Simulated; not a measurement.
# SnSe4Cu2Zn, PBE with spin-orbit coupling: a self-consistent calculation at fixed positions

Program: an electronic-structure code (development build), plane waves with its own PAW datasets. The cell matches entry 1531983 of the Crystallography Open Database, at 1.012 times its volume per atom.

## Input

Lengths are in Å, energies in eV and positions fractional. Keys for the starting density, mixing and convergence are left out.

```yaml
crystal:
  lattice:
    - [0.0, 5.71006, 0.0]
    - [5.71006, 0.0, 0.0]
    - [2.85503, 2.85503, -5.690685]
  atoms:
    - { symbol: Sn, position: [0.5, 0.5, 0.0] }
    - { symbol: Se, position: [0.6301, 0.6301, 0.2572] }
    - { symbol: Se, position: [0.3699, 0.8873, 0.7428] }
    - { symbol: Se, position: [0.1127, 0.1127, 0.2572] }
    - { symbol: Se, position: [0.8873, 0.3699, 0.7428] }
    - { symbol: Cu, position: [0.75, 0.25, 0.5] }
    - { symbol: Cu, position: [0.25, 0.75, 0.5] }
    - { symbol: Zn, position: [0.0, 0.0, 0.0] }
kpoints:
  mp_grid: { grid: [4, 4, 3], shift: [0.0, 0.0, 0.5] }
magnetization:
  noncollinear: true
  spin_orbit: true
scf:
  occupations: { method: gaussian, width: 0.016 }
hamiltonian:
  pseudopotentials: { kind: paw_fr }
  xc: pbe
basis:
  ecutwfc: 420
```

## Result

- Free energy: -44476.4666 eV per cell, -5559.5583 eV per atom (its zero depends on the PAW datasets)
- Energy extrapolated to zero smearing: -44476.4666 eV per cell
- Valence electrons: 128
- k-points at the start of the run: 17
- Spin: spinor wavefunctions, with every site's spin moment under 0.01 μB

Electrons near each atom are the smooth valence density's integral over a sphere (radii in Å: Sn 1.40, Se 1.40, Cu 1.40, Zn 1.40). The spheres may overlap, only waves up to 11 Å⁻¹ are summed, and the values aren't ionic charges.

| Atom | Electrons |
|---|---|
| Sn 1 | 12.32 |
| Se 2 | 15.15 |
| Se 3 | 15.15 |
| Se 4 | 15.15 |
| Se 5 | 15.15 |
| Cu 6 | 18.55 |
| Cu 7 | 18.55 |
| Zn 8 | 11.39 |

Long-wave Fourier components of the smooth valence density, as its integral over the cell times exp(-iG·r), in electrons:

| h k l | d, Å | Re | Im |
|---|---|---|---|
| 0 0 1 | 5.691 | -15.3 | 0.00 |
| 0 1 0 | 5.104 | 1.30 | 0.00 |
| 0 1 1 | 5.104 | 1.30 | 0.00 |
| 1 0 0 | 5.104 | 1.30 | 0.00 |
| 1 0 1 | 5.104 | 1.30 | 0.00 |
| 1 1 1 | 4.038 | -12.9 | 0.00 |
| 1 -1 0 | 4.038 | -12.9 | 0.00 |
| 1 1 0 | 3.293 | 47.8 | -45.9 |
| 1 1 2 | 3.293 | 47.8 | 45.9 |
| 1 -1 1 | 3.293 | 47.8 | -45.9 |
| 1 -1 -1 | 3.293 | 47.8 | 45.9 |
| 0 1 2 | 3.160 | -1.59 | 0.00 |
| 0 1 -1 | 3.160 | -1.59 | 0.00 |
| 1 0 2 | 3.160 | -1.59 | 0.00 |

This state isn't known to be the ground state.
